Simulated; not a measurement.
# ScHg2O8K3, r2SCAN: a self-consistent calculation at fixed positions

Program: an electronic-structure code (development build), plane waves with its own PAW datasets. The cell is a known structure type with other elements put in, at an estimated volume, with no exact symmetry. It was generated, and needn't be a real material.

## Input

Lengths are in Å, energies in eV and positions fractional. Keys for the starting density, mixing and convergence are left out.

```yaml
crystal:
  lattice:
    - [6.09616764, 0.10691729, 0.21569983]
    - [-2.95549068, 5.0039631, -0.04380708]
    - [0.27972327, 0.09589986, 7.95555614]
  atoms:
    - { symbol: Sc, position: [0.006572, 0.001754, 0.506327] }
    - { symbol: Hg, position: [0.670424, 0.336442, 0.754673] }
    - { symbol: Hg, position: [0.332737, 0.671366, 0.25845] }
    - { symbol: O, position: [0.658177, 0.325566, 0.974269] }
    - { symbol: O, position: [0.336059, 0.662795, 0.034889] }
    - { symbol: O, position: [0.354307, 0.175615, 0.664369] }
    - { symbol: O, position: [0.83184, 0.178355, 0.658897] }
    - { symbol: O, position: [0.8271, 0.652601, 0.655471] }
    - { symbol: O, position: [0.171251, 0.333335, 0.336771] }
    - { symbol: O, position: [0.167389, 0.813684, 0.324599] }
    - { symbol: O, position: [0.655806, 0.827552, 0.332214] }
    - { symbol: K, position: [0.664703, 0.328649, 0.307781] }
    - { symbol: K, position: [0.327842, 0.668923, 0.688331] }
    - { symbol: K, position: [0.012632, 0.010336, 0.005469] }
kpoints:
  mp_grid: { grid: [4, 4, 3], shift: [0.5, 0.0, 0.0] }
magnetization:
  spin_polarized: false
scf:
  occupations: { method: fermi_dirac }
  lower_state_search: "off"
hamiltonian:
  pseudopotentials: { kind: paw }
  xc: r2scan
basis:
  ecutwfc: 500
```

## Result

- Free energy: -38953.9501 eV per cell, -2782.4250 eV per atom (its zero depends on the PAW datasets)
- Energy extrapolated to zero smearing: -38953.7336 eV per cell
- Valence electrons: 126
- k-points at the start of the run: 24
- Spin: not polarised

Electrons near each atom are the smooth valence density's integral over a sphere (radii in Å: Sc 1.40, Hg 1.40, O 0.95, K 1.40). The spheres may overlap, only waves up to 11 Å⁻¹ are summed, and the values aren't ionic charges.

| Atom | Electrons |
|---|---|
| Sc 1 | 9.57 |
| Hg 2 | 20.44 |
| Hg 3 | 20.67 |
| O 4 | 5.71 |
| O 5 | 5.67 |
| O 6 | 5.68 |
| O 7 | 5.79 |
| O 8 | 5.80 |
| O 9 | 5.76 |
| O 10 | 5.96 |
| O 11 | 5.67 |
| K 12 | 7.84 |
| K 13 | 7.83 |
| K 14 | 7.78 |

Long-wave Fourier components of the smooth valence density, as its integral over the cell times exp(-iG·r), in electrons:

| h k l | d, Å | Re | Im |
|---|---|---|---|
| 0 0 1 | 7.939 | -14.6 | -0.76 |
| 1 0 0 | 5.293 | -9.17 | -0.75 |
| 1 -1 0 | 5.134 | -10.2 | -0.77 |
| 0 1 0 | 5.054 | -9.14 | -0.70 |
| 1 0 1 | 4.559 | -33.6 | 0.68 |
| 1 -1 1 | 4.407 | 20.6 | -0.84 |
| 0 1 1 | 4.308 | 21.1 | -1.99 |
| 1 0 -1 | 4.263 | 19.6 | 0.09 |
| 1 -1 -1 | 4.221 | -32.0 | -1.18 |
| 0 1 -1 | 4.220 | -32.2 | -0.62 |
| 0 0 2 | 3.970 | -29.7 | -0.31 |
| 1 0 2 | 3.293 | 21.5 | -1.86 |
| 1 -1 2 | 3.215 | 24.3 | -0.83 |
| 0 1 2 | 3.157 | 23.1 | -2.69 |

This state isn't known to be the ground state.
